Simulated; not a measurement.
# PdDy, PBE: a self-consistent calculation at fixed positions

Program: an electronic-structure code (development build), plane waves with its own PAW datasets. The cell is a known structure type with other elements put in, at an estimated volume. It was generated, and needn't be a real material.

## Input

Lengths are in Å, energies in eV and positions fractional. Keys for the starting density, mixing and convergence are left out.

```yaml
crystal:
  lattice:
    - [3.52592816, 0.0, 0.0]
    - [0.0, 3.52592816, 0.0]
    - [0.0, 0.0, 3.52592816]
  atoms:
    - { symbol: Pd, position: [0.0, 0.0, 0.0], spin: 1.0 }
    - { symbol: Dy, position: [0.5, 0.5, 0.5], spin: -5.0 }
kpoints:
  mp_grid: { grid: [5, 5, 5], shift: [0.0, 0.0, 0.0] }
magnetization:
  spin_polarized: true
scf:
  occupations: { method: fermi_dirac }
hamiltonian:
  pseudopotentials: { kind: paw }
  xc: pbe
basis:
  ecutwfc: 420
```

## Result

- Free energy: -17579.8913 eV per cell, -8789.9457 eV per atom (its zero depends on the PAW datasets)
- Energy extrapolated to zero smearing: -17579.8012 eV per cell
- Valence electrons: 38
- k-points at the start of the run: 63 (the crystal's symmetry wasn't imposed)
- Spin: collinear
- Total spin moment of the cell: about -4.7 μB

Electrons near each atom are the smooth valence density's integral over a sphere (radii in Å: Pd 1.40, Dy 1.40). The spheres may overlap, only waves up to 11 Å⁻¹ are summed, and the values aren't ionic charges. The spin moments are the program's own, from other spheres that don't overlap.

| Atom | Electrons | Spin moment, μB |
|---|---|---|
| Pd 1 | 17.28 | -0.03 |
| Dy 2 | 17.85 | -4.65 |

Long-wave Fourier components of the smooth valence density, as its integral over the cell times exp(-iG·r), in electrons:

| h k l | d, Å | Re | Im |
|---|---|---|---|
| 0 0 1 | 3.526 | -0.88 | 0.00 |
| 0 1 0 | 3.526 | -0.88 | 0.00 |
| 1 0 0 | 3.526 | -0.88 | 0.00 |
| 0 1 1 | 2.493 | 20.7 | 0.00 |
| 0 1 -1 | 2.493 | 20.7 | 0.00 |
| 1 0 1 | 2.493 | 20.7 | 0.00 |
| 1 0 -1 | 2.493 | 20.7 | 0.00 |
| 1 1 0 | 2.493 | 20.7 | 0.00 |
| 1 -1 0 | 2.493 | 20.7 | 0.00 |
| 1 1 1 | 2.036 | -1.35 | 0.00 |
| 1 1 -1 | 2.036 | -1.34 | 0.00 |
| 1 -1 1 | 2.036 | -1.34 | 0.00 |
| 1 -1 -1 | 2.036 | -1.34 | 0.00 |
| 0 0 2 | 1.763 | 13.2 | 0.00 |

This state isn't known to be the ground state. An open f shell has many self-consistent states, and a run often ends in a higher one.
